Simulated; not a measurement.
# Cl6Y4F2, r2SCAN: a self-consistent calculation at fixed positions

Program: an electronic-structure code (development build), plane waves with its own PAW datasets. The cell is a known structure type with other elements put in, at an estimated volume, with no exact symmetry. It was generated, and needn't be a real material.

## Input

Lengths are in Å, energies in eV and positions fractional. Keys for the starting density, mixing and convergence are left out.

```yaml
crystal:
  lattice:
    - [-0.04740155, 3.75511206, -0.10858283]
    - [7.82054493, -1.97127692, 0.15162865]
    - [-2.99469989, 2.16367551, -9.07378777]
  atoms:
    - { symbol: Cl, position: [0.756616, 0.655474, 0.118741] }
    - { symbol: Cl, position: [0.229735, 0.329584, 0.886895] }
    - { symbol: Cl, position: [0.945607, 0.62469, 0.726148] }
    - { symbol: Cl, position: [0.067499, 0.36468, 0.26504] }
    - { symbol: Cl, position: [0.653283, 0.820418, 0.490744] }
    - { symbol: Cl, position: [0.347953, 0.184452, 0.510752] }
    - { symbol: "Y", position: [0.141989, 0.97725, 0.702365] }
    - { symbol: "Y", position: [0.870808, 0.025086, 0.291854] }
    - { symbol: F, position: [0.576183, 0.985683, 0.83209] }
    - { symbol: F, position: [0.463441, 0.006558, 0.167062] }
    - { symbol: "Y", position: [0.389895, 0.76388, 0.942712] }
    - { symbol: "Y", position: [0.594577, 0.220178, 0.053236] }
kpoints:
  mp_grid: { grid: [5, 3, 2], shift: [0.0, 0.0, 0.5] }
magnetization:
  spin_polarized: false
scf:
  occupations: { method: fermi_dirac }
  lower_state_search: "off"
hamiltonian:
  pseudopotentials: { kind: paw }
  xc: r2scan
basis:
  ecutwfc: 500
```

## Result

- Free energy: -23584.1789 eV per cell, -1965.3482 eV per atom (its zero depends on the PAW datasets)
- Energy extrapolated to zero smearing: -23584.0505 eV per cell
- Valence electrons: 100
- k-points at the start of the run: 15
- Spin: not polarised

Electrons near each atom are the smooth valence density's integral over a sphere (radii in Å: Cl 1.28, Y 1.40, F 0.96). The spheres may overlap, only waves up to 11 Å⁻¹ are summed, and the values aren't ionic charges.

| Atom | Electrons |
|---|---|
| Cl 1 | 6.29 |
| Cl 2 | 6.31 |
| Cl 3 | 6.28 |
| Cl 4 | 6.30 |
| Cl 5 | 6.30 |
| Cl 6 | 6.29 |
| Y 7 | 8.94 |
| Y 8 | 8.96 |
| F 9 | 6.83 |
| F 10 | 6.84 |
| Y 11 | 8.90 |
| Y 12 | 8.95 |

Long-wave Fourier components of the smooth valence density, as its integral over the cell times exp(-iG·r), in electrons:

| h k l | d, Å | Re | Im |
|---|---|---|---|
| 0 0 1 | 8.971 | 14.9 | 0.00 |
| 0 1 0 | 7.375 | 24.6 | -0.35 |
| 0 1 -1 | 6.898 | 6.05 | -0.10 |
| 0 1 1 | 4.962 | -13.0 | -0.41 |
| 0 1 -2 | 4.541 | -6.84 | -0.14 |
| 0 0 2 | 4.485 | -5.75 | -0.93 |
| 0 2 -1 | 3.881 | -4.42 | -0.88 |
| 0 2 0 | 3.687 | 1.27 | -1.12 |
| 1 -1 1 | 3.664 | -5.78 | 0.61 |
| 1 0 0 | 3.575 | -8.57 | 0.26 |
| 1 0 1 | 3.540 | -1.23 | 0.68 |
| 1 -1 0 | 3.476 | -4.19 | 1.58 |
| 0 2 -2 | 3.449 | -18.1 | 0.95 |
| 0 1 2 | 3.377 | -5.84 | -0.31 |

This state isn't known to be the ground state.
